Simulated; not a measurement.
# Au3W3La3, a composed functional: a self-consistent calculation at fixed positions

Program: an electronic-structure code (development build), plane waves with its own PAW datasets. The cell is a known structure type with other elements put in, at an estimated volume. It was generated, and needn't be a real material.

## Input

Lengths are in Å, energies in eV and positions fractional. Keys for the starting density, mixing and convergence are left out.

```yaml
crystal:
  lattice:
    - [7.350366, 0.0, 0.0]
    - [-3.675183, 6.365605, 0.0]
    - [0.0, 0.0, 4.104675]
  atoms:
    - { symbol: Au, position: [0.0, 0.0, 0.5] }
    - { symbol: W, position: [0.245, 0.0, 0.0] }
    - { symbol: W, position: [0.755, 0.755, 0.0] }
    - { symbol: W, position: [0.0, 0.245, 0.0] }
    - { symbol: Au, position: [0.3333, 0.6667, 0.0] }
    - { symbol: Au, position: [0.6667, 0.3333, 0.0] }
    - { symbol: La, position: [0.585, 0.0, 0.5] }
    - { symbol: La, position: [0.415, 0.415, 0.5] }
    - { symbol: La, position: [0.0, 0.585, 0.5] }
kpoints:
  mp_grid: { grid: [2, 2, 3], shift: [0, 0, 0] }
magnetization:
  spin_polarized: false
scf:
  occupations: { method: gaussian, width: 0.0432 }
hamiltonian:
  pseudopotentials: { kind: paw }
  xc: { preset: r2scan0, exx: 0.193 }
basis:
  ecutwfc: 500
```

## Result

The hybrid ran on the mesh above. Its free energy and density were then corrected to a 3×3×5 mesh, by adding the change that an r2SCAN run showed between the two meshes.

- Free energy: -89454.1265 eV per cell, -9939.3474 eV per atom (its zero depends on the PAW datasets)
- Valence electrons: 132
- k-points at the start of the run: 6
- Spin: not polarised

Electrons near each atom are the smooth valence density's integral over a sphere (radii in Å: Au 1.40, W 1.40, La 1.40). The spheres may overlap, only waves up to 11 Å⁻¹ are summed, and the values aren't ionic charges.

| Atom | Electrons |
|---|---|
| Au 1 | 18.27 |
| W 2 | 12.26 |
| W 3 | 12.26 |
| W 4 | 12.26 |
| Au 5 | 18.19 |
| Au 6 | 18.19 |
| La 7 | 8.34 |
| La 8 | 8.34 |
| La 9 | 8.34 |

Long-wave Fourier components of the smooth valence density, as its integral over the cell times exp(-iG·r), in electrons:

| h k l | d, Å | Re | Im |
|---|---|---|---|
| 0 1 0 | 6.366 | 6.64 | 0.00 |
| 1 0 0 | 6.366 | 6.64 | 0.00 |
| 1 -1 0 | 6.366 | 6.62 | 0.00 |
| 0 0 1 | 4.105 | 25.3 | 0.00 |
| 1 1 0 | 3.675 | 25.7 | -6.94 |
| 1 -2 0 | 3.675 | 25.7 | -6.94 |
| 2 -1 0 | 3.675 | 25.7 | 6.94 |
| 0 1 1 | 3.450 | -13.7 | 0.00 |
| 0 1 -1 | 3.450 | -13.7 | 0.00 |
| 1 0 1 | 3.450 | -13.7 | 0.00 |
| 1 0 -1 | 3.450 | -13.7 | 0.00 |
| 1 -1 1 | 3.450 | -13.7 | 0.00 |
| 1 -1 -1 | 3.450 | -13.7 | 0.00 |
| 0 2 0 | 3.183 | 0.75 | 0.00 |

This state isn't known to be the ground state.
